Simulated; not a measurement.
# CuO2Gd2, r2SCAN: a self-consistent calculation at fixed positions

Program: an electronic-structure code (development build), plane waves with its own PAW datasets. The cell is a known structure type with other elements put in, at an estimated volume. It was generated, and needn't be a real material.

## Input

Lengths are in Å, energies in eV and positions fractional. Keys for the starting density, mixing and convergence are left out.

```yaml
crystal:
  lattice:
    - [0.0, 3.733384, 0.0]
    - [3.733384, 0.0, 0.0]
    - [1.866692, 1.866692, -5.929082]
  atoms:
    - { symbol: Cu, position: [0.0, 0.0, 0.0] }
    - { symbol: O, position: [0.25, 0.75, 0.5] }
    - { symbol: O, position: [0.75, 0.25, 0.5] }
    - { symbol: Gd, position: [0.34175, 0.34175, 0.3165] }
    - { symbol: Gd, position: [0.65825, 0.65825, 0.6835] }
kpoints:
  mp_grid: { grid: [5, 5, 3], shift: [0.5, 0.5, 0.5] }
magnetization:
  spin_polarized: false
scf:
  occupations: { method: methfessel_paxton, width: 0.0346 }
hamiltonian:
  pseudopotentials: { kind: paw }
  xc: r2scan
basis:
  ecutwfc: 500
```

## Result

- Free energy: -26450.3945 eV per cell, -5290.0789 eV per atom (its zero depends on the PAW datasets)
- Energy extrapolated to zero smearing: -26450.3947 eV per cell
- Valence electrons: 67
- k-points at the start of the run: 38 (the crystal's symmetry wasn't imposed)
- Spin: not polarised

Electrons near each atom are the smooth valence density's integral over a sphere (radii in Å: Cu 1.40, O 0.95, Gd 1.40). The spheres may overlap, only waves up to 11 Å⁻¹ are summed, and the values aren't ionic charges.

| Atom | Electrons |
|---|---|
| Cu 1 | 18.32 |
| O 2 | 5.86 |
| O 3 | 5.86 |
| Gd 4 | 16.20 |
| Gd 5 | 16.20 |

Long-wave Fourier components of the smooth valence density, as its integral over the cell times exp(-iG·r), in electrons:

| h k l | d, Å | Re | Im |
|---|---|---|---|
| 0 0 1 | 5.929 | -6.04 | 0.00 |
| 0 1 0 | 3.561 | 2.59 | 0.00 |
| 0 1 1 | 3.561 | 2.58 | 0.00 |
| 1 0 0 | 3.561 | 2.55 | 0.00 |
| 1 0 1 | 3.561 | 2.57 | 0.00 |
| 0 0 2 | 2.965 | 9.62 | 0.00 |
| 0 1 2 | 2.714 | 33.0 | 0.00 |
| 0 1 -1 | 2.714 | 33.0 | 0.00 |
| 1 0 2 | 2.714 | 33.0 | 0.00 |
| 1 0 -1 | 2.714 | 33.0 | 0.00 |
| 1 1 1 | 2.640 | 24.0 | 0.00 |
| 1 -1 0 | 2.640 | 24.0 | 0.00 |
| 1 1 0 | 2.412 | 13.8 | 0.00 |
| 1 1 2 | 2.412 | 13.8 | 0.00 |

This state isn't known to be the ground state.
